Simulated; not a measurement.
# Rh12Pb4, a composed functional: a self-consistent calculation at fixed positions

Program: an electronic-structure code (development build), plane waves with its own PAW datasets. The cell is a slab in vacuum. It was generated, and needn't be a real material.

## Input

Lengths are in Å, energies in eV and positions fractional. Keys for the starting density, mixing and convergence are left out.

```yaml
crystal:
  lattice:
    - [3.766888, 0.0, 0.0]
    - [0.107914, -4.032231, 0.0]
    - [0.0, 0.0, 30.71804857]
  atoms:
    - { symbol: Rh, position: [0.960379, 0.485745, 0.33815404] }
    - { symbol: Rh, position: [0.939917, 0.404729, 0.47242617] }
    - { symbol: Rh, position: [0.868155, 0.413969, 0.59065758] }
    - { symbol: Rh, position: [0.854098, 0.454473, 0.71655409] }
    - { symbol: Rh, position: [0.51401, 0.49363, 0.27671029] }
    - { symbol: Rh, position: [0.467314, 0.471994, 0.40886665] }
    - { symbol: Rh, position: [0.436009, 0.38109, 0.53230949] }
    - { symbol: Rh, position: [0.396755, 0.370856, 0.65284885] }
    - { symbol: Rh, position: [0.508226, 0.92981, 0.33541363] }
    - { symbol: Rh, position: [0.420591, 0.967322, 0.46303048] }
    - { symbol: Rh, position: [0.379031, 0.921018, 0.59033856] }
    - { symbol: Rh, position: [0.333189, 0.910786, 0.72328971] }
    - { symbol: Pb, position: [0.963022, 0.044081, 0.27938689] }
    - { symbol: Pb, position: [0.997009, 0.954047, 0.40615933] }
    - { symbol: Pb, position: [0.875973, 0.90446, 0.52955096] }
    - { symbol: Pb, position: [0.857473, 0.928938, 0.6524747] }
kpoints:
  mp_grid: { grid: [5, 5, 1], shift: [0.5, 0.0, 0.0] }
magnetization:
  spin_polarized: false
scf:
  occupations: { method: fermi_dirac }
  lower_state_search: "off"
hamiltonian:
  pseudopotentials: { kind: paw }
  xc: { exchange: rpbe, correlation: pbe }
efield:
  axis: 3
  dipole_correction: true
basis:
  ecutwfc: 420
```

## Result

- Free energy: -124601.2801 eV per cell, -7787.5800 eV per atom (its zero depends on the PAW datasets)
- Energy extrapolated to zero smearing: -124600.9625 eV per cell
- Valence electrons: 260
- k-points at the start of the run: 13
- Spin: not polarised

Electrons near each atom are the smooth valence density's integral over a sphere (radii in Å: Rh 1.40, Pb 1.40). The spheres may overlap, only waves up to 11 Å⁻¹ are summed, and the values aren't ionic charges.

| Atom | Electrons |
|---|---|
| Rh 1 | 16.52 |
| Rh 2 | 16.58 |
| Rh 3 | 16.60 |
| Rh 4 | 16.15 |
| Rh 5 | 16.43 |
| Rh 6 | 16.45 |
| Rh 7 | 16.68 |
| Rh 8 | 16.50 |
| Rh 9 | 16.57 |
| Rh 10 | 16.72 |
| Rh 11 | 16.62 |
| Rh 12 | 16.04 |
| Pb 13 | 12.48 |
| Pb 14 | 12.50 |
| Pb 15 | 12.57 |
| Pb 16 | 12.46 |

Long-wave Fourier components of the smooth valence density, as its integral over the cell times exp(-iG·r), in electrons:

| h k l | d, Å | Re | Im |
|---|---|---|---|
| 0 0 1 | 30.718 | -165 | -0.32 |
| 0 0 2 | 15.359 | -0.44 | -1.65 |
| 0 0 3 | 10.239 | 51.3 | 4.57 |
| 0 0 4 | 7.679 | 6.60 | -4.96 |
| 0 0 5 | 6.144 | -35.3 | 0.57 |
| 0 0 6 | 5.120 | -6.11 | 7.68 |
| 0 0 7 | 4.388 | 33.6 | -14.2 |
| 0 1 0 | 4.032 | -9.76 | -9.03 |
| 0 1 1 | 3.998 | 7.40 | 12.5 |
| 0 1 -1 | 3.998 | 2.38 | 5.55 |
| 0 1 2 | 3.900 | -4.75 | -9.09 |
| 0 1 -2 | 3.900 | 11.1 | -7.17 |
| 0 0 8 | 3.840 | -6.73 | 11.4 |
| 1 0 0 | 3.765 | -15.1 | 3.99 |

This state isn't known to be the ground state.
